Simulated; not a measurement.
# CeC2, PBE: a self-consistent calculation at fixed positions

Program: an electronic-structure code (development build), plane waves with its own PAW datasets. The cell is disordered. It was generated, and needn't be a real material.

## Input

Lengths are in Å, energies in eV and positions fractional. Keys for the starting density, mixing and convergence are left out.

```yaml
crystal:
  lattice:
    - [4.025313, -0.333122, 0.102635]
    - [-0.010837, 3.126414, 2.482522]
    - [-0.209008, -0.811419, 3.361223]
  atoms:
    - { symbol: Ce, position: [0.186126, 0.717032, 0.615999] }
    - { symbol: C, position: [0.47851, 0.129947, 0.926033] }
    - { symbol: C, position: [0.891834, 0.08736, 0.928978] }
kpoints:
  mp_grid: { grid: [5, 5, 6], shift: [0.0, 0.0, 0.5] }
magnetization:
  spin_polarized: false
scf:
  occupations: { method: fermi_dirac }
  lower_state_search: "off"
hamiltonian:
  pseudopotentials: { kind: paw }
  xc: pbe
basis:
  ecutwfc: 420
```

## Result

- Free energy: -7074.5372 eV per cell, -2358.1791 eV per atom (its zero depends on the PAW datasets)
- Energy extrapolated to zero smearing: -7074.4762 eV per cell
- Valence electrons: 20
- k-points at the start of the run: 75
- Spin: not polarised

Electrons near each atom are the smooth valence density's integral over a sphere (radii in Å: Ce 1.40, C 1.06). The spheres may overlap, only waves up to 11 Å⁻¹ are summed, and the values aren't ionic charges.

| Atom | Electrons |
|---|---|
| Ce 1 | 9.46 |
| C 2 | 3.60 |
| C 3 | 3.61 |

Long-wave Fourier components of the smooth valence density, as its integral over the cell times exp(-iG·r), in electrons:

| h k l | d, Å | Re | Im |
|---|---|---|---|
| 1 0 0 | 4.035 | 2.06 | -4.86 |
| 0 1 0 | 3.618 | 3.13 | 2.30 |
| 0 0 1 | 3.143 | 0.77 | 5.44 |
| 0 1 1 | 3.105 | 2.30 | -5.26 |
| 1 -1 0 | 2.762 | -4.30 | -0.60 |
| 1 1 0 | 2.630 | 3.40 | 3.47 |
| 1 -1 -1 | 2.505 | 1.75 | 2.89 |
| 1 0 1 | 2.487 | 0.43 | 3.55 |
| 1 0 -1 | 2.473 | -2.83 | 2.20 |
| 1 1 1 | 2.418 | -3.20 | 1.55 |
| 2 0 0 | 2.018 | 0.38 | 0.43 |
| 0 1 -1 | 1.994 | 2.10 | -2.73 |
| 0 2 1 | 1.965 | 2.54 | -1.92 |
| 1 -1 1 | 1.810 | 0.55 | -0.46 |

This state isn't known to be the ground state.
